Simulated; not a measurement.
# Ru3Zr3Si3, a composed functional: a self-consistent calculation at fixed positions

Program: an electronic-structure code (development build), plane waves with its own PAW datasets. The cell is strained, with displaced atoms. It was generated, and needn't be a real material.

## Input

Lengths are in Å, energies in eV and positions fractional. Keys for the starting density, mixing and convergence are left out.

```yaml
crystal:
  lattice:
    - [3.361909, 5.780832, -0.18937]
    - [-3.354481, 5.776544, -0.041113]
    - [-0.081444, -0.073101, 3.636646]
  atoms:
    - { symbol: Ru, position: [0.258785, 0.726301, 0.960087] }
    - { symbol: Ru, position: [0.77112, 0.988612, 0.107385] }
    - { symbol: Ru, position: [0.033784, 0.252115, 0.00714] }
    - { symbol: Zr, position: [0.542712, 0.436333, 0.543095] }
    - { symbol: Zr, position: [0.414559, 0.049879, 0.457445] }
    - { symbol: Zr, position: [0.034995, 0.595669, 0.562688] }
    - { symbol: Si, position: [0.016355, 0.012418, 0.451561] }
    - { symbol: Si, position: [0.348636, 0.324859, 0.926482] }
    - { symbol: Si, position: [0.707341, 0.673111, 0.011119] }
kpoints:
  mp_grid: { grid: [3, 3, 5], shift: [0.5, 0.0, 0.0] }
magnetization:
  spin_polarized: false
scf:
  occupations: { method: fermi_dirac, width: 0.0216 }
  lower_state_search: "off"
hamiltonian:
  pseudopotentials: { kind: paw }
  xc: { exchange: slater, correlation: pbe }
basis:
  ecutwfc: 420
```

## Result

- Free energy: -31015.6709 eV per cell, -3446.1857 eV per atom (its zero depends on the PAW datasets)
- Energy extrapolated to zero smearing: -31015.6645 eV per cell
- Valence electrons: 96
- k-points at the start of the run: 23
- Spin: not polarised

Electrons near each atom are the smooth valence density's integral over a sphere (radii in Å: Ru 1.40, Zr 1.40, Si 1.40). The spheres may overlap, only waves up to 11 Å⁻¹ are summed, and the values aren't ionic charges.

| Atom | Electrons |
|---|---|
| Ru 1 | 15.50 |
| Ru 2 | 15.57 |
| Ru 3 | 15.37 |
| Zr 4 | 10.37 |
| Zr 5 | 10.39 |
| Zr 6 | 10.52 |
| Si 7 | 4.29 |
| Si 8 | 4.51 |
| Si 9 | 3.62 |

Long-wave Fourier components of the smooth valence density, as its integral over the cell times exp(-iG·r), in electrons:

| h k l | d, Å | Re | Im |
|---|---|---|---|
| 0 1 0 | 5.803 | 4.06 | -0.73 |
| 1 0 0 | 5.803 | 6.81 | -7.44 |
| 1 1 0 | 5.775 | 4.43 | 8.01 |
| 0 0 1 | 3.632 | 11.7 | -1.77 |
| 1 -1 0 | 3.356 | -7.16 | 10.7 |
| 1 2 0 | 3.340 | -20.2 | 13.2 |
| 2 1 0 | 3.340 | -15.6 | -8.20 |
| 1 0 -1 | 3.163 | 5.06 | -0.92 |
| 1 1 -1 | 3.131 | 6.61 | -7.67 |
| 0 1 1 | 3.104 | 5.35 | -11.1 |
| 0 1 -1 | 3.054 | 11.5 | 13.3 |
| 1 1 1 | 3.020 | 11.6 | -1.07 |
| 1 0 1 | 3.001 | 21.2 | -0.94 |
| 0 2 0 | 2.901 | 1.40 | -5.92 |

This state isn't known to be the ground state.
